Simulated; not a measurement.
# Pt2Si2, r2SCAN: a self-consistent calculation at fixed positions

Program: an electronic-structure code (development build), plane waves with its own PAW datasets. The cell is a crystal's, with a point defect. It was generated, and needn't be a real material.

## Input

Lengths are in Å, energies in eV and positions fractional. Keys for the starting density, mixing and convergence are left out.

```yaml
crystal:
  lattice:
    - [0.008332, 4.306458, -0.002614]
    - [4.302019, 0.008332, -0.012012]
    - [2.169053, 2.160415, -4.92648]
  atoms:
    - { symbol: Pt, position: [0.690189, 0.236536, 0.50277] }
    - { symbol: Pt, position: [0.27827, 0.884017, 0.408151] }
    - { symbol: Si, position: [0.37846, 0.42732, 0.274454] }
    - { symbol: Si, position: [0.622016, 0.579683, 0.803624] }
kpoints:
  mp_grid: { grid: [5, 5, 4], shift: [0.0, 0.5, 0.5] }
magnetization:
  spin_polarized: false
scf:
  occupations: { method: fermi_dirac, width: 0.0759 }
  lower_state_search: "off"
hamiltonian:
  pseudopotentials: { kind: paw }
  xc: r2scan
basis:
  ecutwfc: 500
```

## Result

- Free energy: -26350.7882 eV per cell, -6587.6971 eV per atom (its zero depends on the PAW datasets)
- Energy extrapolated to zero smearing: -26350.7652 eV per cell
- Valence electrons: 44
- k-points at the start of the run: 50
- Spin: not polarised

Electrons near each atom are the smooth valence density's integral over a sphere (radii in Å: Pt 1.40, Si 1.40). The spheres may overlap, only waves up to 11 Å⁻¹ are summed, and the values aren't ionic charges.

| Atom | Electrons |
|---|---|
| Pt 1 | 17.09 |
| Pt 2 | 17.16 |
| Si 3 | 4.33 |
| Si 4 | 3.04 |

Long-wave Fourier components of the smooth valence density, as its integral over the cell times exp(-iG·r), in electrons:

| h k l | d, Å | Re | Im |
|---|---|---|---|
| 0 0 1 | 4.919 | -26.6 | -7.97 |
| 0 1 1 | 3.950 | -6.21 | 1.01 |
| 1 0 1 | 3.947 | -3.11 | 0.51 |
| 1 0 0 | 3.943 | -9.90 | -0.78 |
| 0 1 0 | 3.933 | 7.88 | -4.35 |
| 1 1 1 | 3.049 | -17.9 | -0.59 |
| 1 -1 0 | 3.038 | -17.1 | -10.0 |
| 0 1 2 | 2.615 | -1.56 | -0.77 |
| 1 0 2 | 2.611 | 5.24 | 3.27 |
| 1 0 -1 | 2.607 | 10.8 | -1.73 |
| 0 1 -1 | 2.601 | -9.65 | 7.94 |
| 1 1 2 | 2.597 | 17.6 | 5.14 |
| 1 -1 -1 | 2.588 | 17.9 | 3.73 |
| 1 1 0 | 2.586 | 13.5 | -3.76 |

This state isn't known to be the ground state.
